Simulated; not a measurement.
# Cl6Al2, r2SCAN: a self-consistent calculation at fixed positions

Program: an electronic-structure code (development build), plane waves with its own PAW datasets. The cell matches entry 1535669 of the Crystallography Open Database, at 1.012 times its volume per atom.

## Input

Lengths are in Å, energies in eV and positions fractional. Keys for the starting density, mixing and convergence are left out.

```yaml
crystal:
  lattice:
    - [2.969093, 5.137926, 0.0]
    - [2.969093, -5.137926, 0.0]
    - [1.933204, 0.0, -5.862628]
  atoms:
    - { symbol: Cl, position: [0.42689, 0.06951, 0.2248] }
    - { symbol: Cl, position: [0.93049, 0.57311, 0.7752] }
    - { symbol: Cl, position: [0.57311, 0.93049, 0.7752] }
    - { symbol: Cl, position: [0.06951, 0.42689, 0.2248] }
    - { symbol: Cl, position: [0.2147, 0.2147, 0.7737] }
    - { symbol: Cl, position: [0.7853, 0.7853, 0.2263] }
    - { symbol: Al, position: [0.1662, 0.8338, 0.0] }
    - { symbol: Al, position: [0.8338, 0.1662, 0.0] }
kpoints:
  mp_grid: { grid: [4, 4, 3], shift: [0.5, 0.5, 0.0] }
magnetization:
  spin_polarized: false
scf:
  occupations: { method: fermi_dirac }
  lower_state_search: "off"
hamiltonian:
  pseudopotentials: { kind: paw }
  xc: r2scan
basis:
  ecutwfc: 500
```

## Result

- Free energy: -7596.1703 eV per cell, -949.5213 eV per atom (its zero depends on the PAW datasets)
- Energy extrapolated to zero smearing: -7596.1703 eV per cell
- Valence electrons: 48
- k-points at the start of the run: 16
- Spin: not polarised

Electrons near each atom are the smooth valence density's integral over a sphere (radii in Å: Cl 1.28, Al 1.40). The spheres may overlap, only waves up to 11 Å⁻¹ are summed, and the values aren't ionic charges.

| Atom | Electrons |
|---|---|
| Cl 1 | 6.31 |
| Cl 2 | 6.31 |
| Cl 3 | 6.31 |
| Cl 4 | 6.31 |
| Cl 5 | 6.31 |
| Cl 6 | 6.31 |
| Al 7 | 2.41 |
| Al 8 | 2.41 |

Long-wave Fourier components of the smooth valence density, as its integral over the cell times exp(-iG·r), in electrons:

| h k l | d, Å | Re | Im |
|---|---|---|---|
| 0 0 1 | 5.863 | 8.98 | 0.00 |
| 1 -1 0 | 5.138 | -4.21 | 0.00 |
| 0 1 0 | 4.944 | 3.89 | 0.00 |
| 1 0 0 | 4.944 | 3.89 | 0.00 |
| 0 1 1 | 4.425 | 2.62 | 0.00 |
| 1 0 1 | 4.425 | 2.62 | 0.00 |
| 1 -1 1 | 3.864 | -1.31 | 0.00 |
| 1 -1 -1 | 3.864 | -1.31 | 0.00 |
| 0 1 -1 | 3.353 | -0.02 | 0.00 |
| 1 0 -1 | 3.353 | -0.02 | 0.00 |
| 0 0 2 | 2.931 | -18.5 | 0.00 |
| 1 -2 0 | 2.928 | 0.71 | 0.00 |
| 2 -1 0 | 2.928 | 0.71 | 0.00 |
| 1 1 1 | 2.924 | 0.14 | 0.00 |

This state isn't known to be the ground state.
